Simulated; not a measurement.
# I2N2Hf2, r2SCAN: a self-consistent calculation at fixed positions

Program: an electronic-structure code (development build), plane waves with its own PAW datasets. The cell is a known structure type with other elements put in, at an estimated volume. It was generated, and needn't be a real material.

## Input

Lengths are in Å, energies in eV and positions fractional. Keys for the starting density, mixing and convergence are left out.

```yaml
crystal:
  lattice:
    - [4.410793, 0.0, 0.0]
    - [0.0, 3.815473, 0.0]
    - [0.0, 0.0, 9.261969]
  atoms:
    - { symbol: I, position: [0.25, 0.25, 0.3393] }
    - { symbol: I, position: [0.75, 0.75, 0.6607] }
    - { symbol: "N", position: [0.25, 0.25, 0.959] }
    - { symbol: "N", position: [0.75, 0.75, 0.041] }
    - { symbol: Hf, position: [0.25, 0.75, 0.1] }
    - { symbol: Hf, position: [0.75, 0.25, 0.9] }
kpoints:
  mp_grid: { grid: [4, 5, 2], shift: [0.0, 0.5, 0.0] }
magnetization:
  spin_polarized: false
scf:
  occupations: { method: fermi_dirac, width: 0.0988 }
  lower_state_search: "off"
hamiltonian:
  pseudopotentials: { kind: paw }
  xc: r2scan
basis:
  ecutwfc: 500
```

## Result

- Free energy: -47300.5262 eV per cell, -7883.4210 eV per atom (its zero depends on the PAW datasets)
- Energy extrapolated to zero smearing: -47300.5262 eV per cell
- Valence electrons: 96
- k-points at the start of the run: 18
- Spin: not polarised

Electrons near each atom are the smooth valence density's integral over a sphere (radii in Å: I 1.40, N 1.02, Hf 1.40). The spheres may overlap, only waves up to 11 Å⁻¹ are summed, and the values aren't ionic charges.

| Atom | Electrons |
|---|---|
| I 1 | 15.16 |
| I 2 | 15.16 |
| N 3 | 4.86 |
| N 4 | 4.86 |
| Hf 5 | 23.80 |
| Hf 6 | 23.80 |

Long-wave Fourier components of the smooth valence density, as its integral over the cell times exp(-iG·r), in electrons:

| h k l | d, Å | Re | Im |
|---|---|---|---|
| 0 0 1 | 9.262 | 32.2 | 0.00 |
| 0 0 2 | 4.631 | 9.20 | 0.00 |
| 1 0 1 | 3.982 | -42.4 | 0.00 |
| 1 0 -1 | 3.982 | 42.4 | 0.00 |
| 0 1 1 | 3.528 | 4.76 | 0.00 |
| 0 1 -1 | 3.528 | -4.76 | 0.00 |
| 1 0 2 | 3.194 | -11.4 | 0.00 |
| 1 0 -2 | 3.194 | 11.4 | 0.00 |
| 0 0 3 | 3.087 | 15.0 | 0.00 |
| 0 1 2 | 2.945 | 53.8 | 0.00 |
| 0 1 -2 | 2.945 | -53.8 | 0.00 |
| 1 1 0 | 2.886 | 7.34 | 0.00 |
| 1 -1 0 | 2.886 | -7.34 | 0.00 |
| 1 1 1 | 2.755 | 30.0 | 0.00 |

This state isn't known to be the ground state.
